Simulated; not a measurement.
# Eu2Cl4, r2SCAN: a self-consistent calculation at fixed positions

Program: an electronic-structure code (development build), plane waves with its own PAW datasets. The cell is a known structure type with other elements put in, at an estimated volume. It was generated, and needn't be a real material.

## Input

Lengths are in Å, energies in eV and positions fractional. Keys for the starting density, mixing and convergence are left out.

```yaml
crystal:
  lattice:
    - [3.46156187, 3.46156187, 0.0]
    - [-3.46156187, 3.46156187, 0.0]
    - [0.0, 0.0, 6.92312375]
  atoms:
    - { symbol: Eu, position: [0.0, 0.0, 0.0], spin: 7.0 }
    - { symbol: Eu, position: [0.5, 0.5, 0.5], spin: 7.0 }
    - { symbol: Cl, position: [0.5, 0.0, 0.25] }
    - { symbol: Cl, position: [0.0, 0.5, 0.75] }
    - { symbol: Cl, position: [0.5, 0.0, 0.75] }
    - { symbol: Cl, position: [0.0, 0.5, 0.25] }
kpoints:
  mp_grid: { grid: [4, 4, 3], shift: [0.5, 0.5, 0.0] }
magnetization:
  spin_polarized: true
scf:
  occupations: { method: gaussian, width: 0.0275 }
hamiltonian:
  pseudopotentials: { kind: paw }
  xc: r2scan
basis:
  ecutwfc: 500
```

## Result

- Free energy: -21910.9921 eV per cell, -3651.8320 eV per atom (its zero depends on the PAW datasets)
- Energy extrapolated to zero smearing: -21910.9921 eV per cell
- Valence electrons: 62
- k-points at the start of the run: 6
- Spin: collinear
- Total spin moment of the cell: about 14.0 μB

Electrons near each atom are the smooth valence density's integral over a sphere (radii in Å: Eu 1.40, Cl 1.28). The spheres may overlap, only waves up to 11 Å⁻¹ are summed, and the values aren't ionic charges. The spin moments are the program's own, from other spheres that don't overlap.

| Atom | Electrons | Spin moment, μB |
|---|---|---|
| Eu 1 | 14.78 | 6.90 |
| Eu 2 | 14.78 | 6.90 |
| Cl 3 | 6.28 | -0.02 |
| Cl 4 | 6.28 | -0.02 |
| Cl 5 | 6.28 | -0.02 |
| Cl 6 | 6.28 | -0.02 |

Long-wave Fourier components of the smooth valence density, as the integral over the cell of the density times exp(-iG·r), in electrons:

| h k l | d, Å | Re | Im |
|---|---|---|---|
| 0 1 1 | 3.997 | 23.9 | 0.00 |
| 0 1 -1 | 3.997 | 23.9 | 0.00 |
| 1 0 1 | 3.997 | 23.9 | 0.00 |
| 1 0 -1 | 3.997 | 23.9 | 0.00 |
| 0 0 2 | 3.462 | 4.87 | 0.00 |
| 1 1 0 | 3.462 | 4.87 | 0.00 |
| 1 -1 0 | 3.462 | 4.87 | 0.00 |
| 1 1 2 | 2.448 | 26.0 | 0.00 |
| 1 1 -2 | 2.448 | 26.0 | 0.00 |
| 1 -1 2 | 2.448 | 26.0 | 0.00 |
| 1 -1 -2 | 2.448 | 26.0 | 0.00 |
| 0 2 0 | 2.448 | 26.0 | 0.00 |
| 2 0 0 | 2.448 | 26.0 | 0.00 |
| 0 1 3 | 2.087 | 13.0 | 0.00 |

This state isn't known to be the ground state.
